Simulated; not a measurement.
# CH3, a composed functional: a self-consistent calculation at fixed positions

Program: an electronic-structure code (development build), plane waves with its own PAW datasets. The system is an isolated atom, molecule or cluster in a periodic box.

## Input

Lengths are in Å, energies in eV and positions fractional. Keys for the starting density, mixing and convergence are left out.

```yaml
crystal:
  lattice:
    - [9.716399, 0.0, 0.0]
    - [0.0, 10.135994, 0.0]
    - [0.0, 0.0, 10.148395]
  atoms:
    - { symbol: C, position: [0.484778963, 0.506672019, 0.534413422], spin: 1.0 }
    - { symbol: H, position: [0.552675156, 0.583639916, 0.562179758] }
    - { symbol: H, position: [0.546683559, 0.416360084, 0.53419035] }
    - { symbol: H, position: [0.447324844, 0.522506507, 0.437820242] }
kpoints:
  mp_grid: { grid: [1, 1, 1], shift: [0.0, 0.0, 0.0] }
magnetization:
  spin_polarized: true
scf:
  occupations: { method: gaussian, width: 0.055 }
hamiltonian:
  pseudopotentials: { kind: paw }
  xc:
    exchange: { pbe: { weight: 1.0, kappa: 1.145, mu: 0.2252 } }
    correlation: pbe
basis:
  ecutwfc: 420
```

## Result

- Free energy: -298.5174 eV per cell, -74.6293 eV per atom (its zero depends on the PAW datasets)
- Energy extrapolated to zero smearing: -298.5174 eV per cell
- Valence electrons: 7
- k-points at the start of the run: 1
- Spin: collinear
- Total spin moment of the cell: about 1.0 μB

Electrons near each atom are the smooth valence density's integral over a sphere (radii in Å: C 1.06, H 0.66). The spheres may overlap, only waves up to 11 Å⁻¹ are summed, and the values aren't ionic charges. The spin moments are the program's own, from other spheres that don't overlap.

| Atom | Electrons | Spin moment, μB |
|---|---|---|
| C 1 | 4.24 | 0.17 |
| H 2 | 0.91 | 0.00 |
| H 3 | 0.87 | 0.00 |
| H 4 | 0.91 | 0.00 |

Long-wave Fourier components of the smooth valence density, as its integral over the cell times exp(-iG·r), in electrons:

| h k l | d, Å | Re | Im |
|---|---|---|---|
| 0 0 1 | 10.148 | -6.43 | 1.06 |
| 0 1 0 | 10.136 | -6.43 | 0.29 |
| 1 0 0 | 9.716 | -6.50 | -0.14 |
| 0 1 1 | 7.172 | 5.85 | -1.19 |
| 0 1 -1 | 7.172 | 5.97 | 0.70 |
| 1 0 1 | 7.018 | 5.81 | -0.87 |
| 1 0 -1 | 7.018 | 6.15 | 1.11 |
| 1 1 0 | 7.014 | 6.01 | -0.08 |
| 1 -1 0 | 7.014 | 5.94 | 0.45 |
| 1 1 1 | 5.770 | -5.34 | 0.91 |
| 1 1 -1 | 5.770 | -5.75 | -0.79 |
| 1 -1 1 | 5.770 | -5.37 | 0.53 |
| 1 -1 -1 | 5.770 | -5.56 | -1.30 |
| 0 0 2 | 5.074 | 4.99 | -1.77 |

This state isn't known to be the ground state.
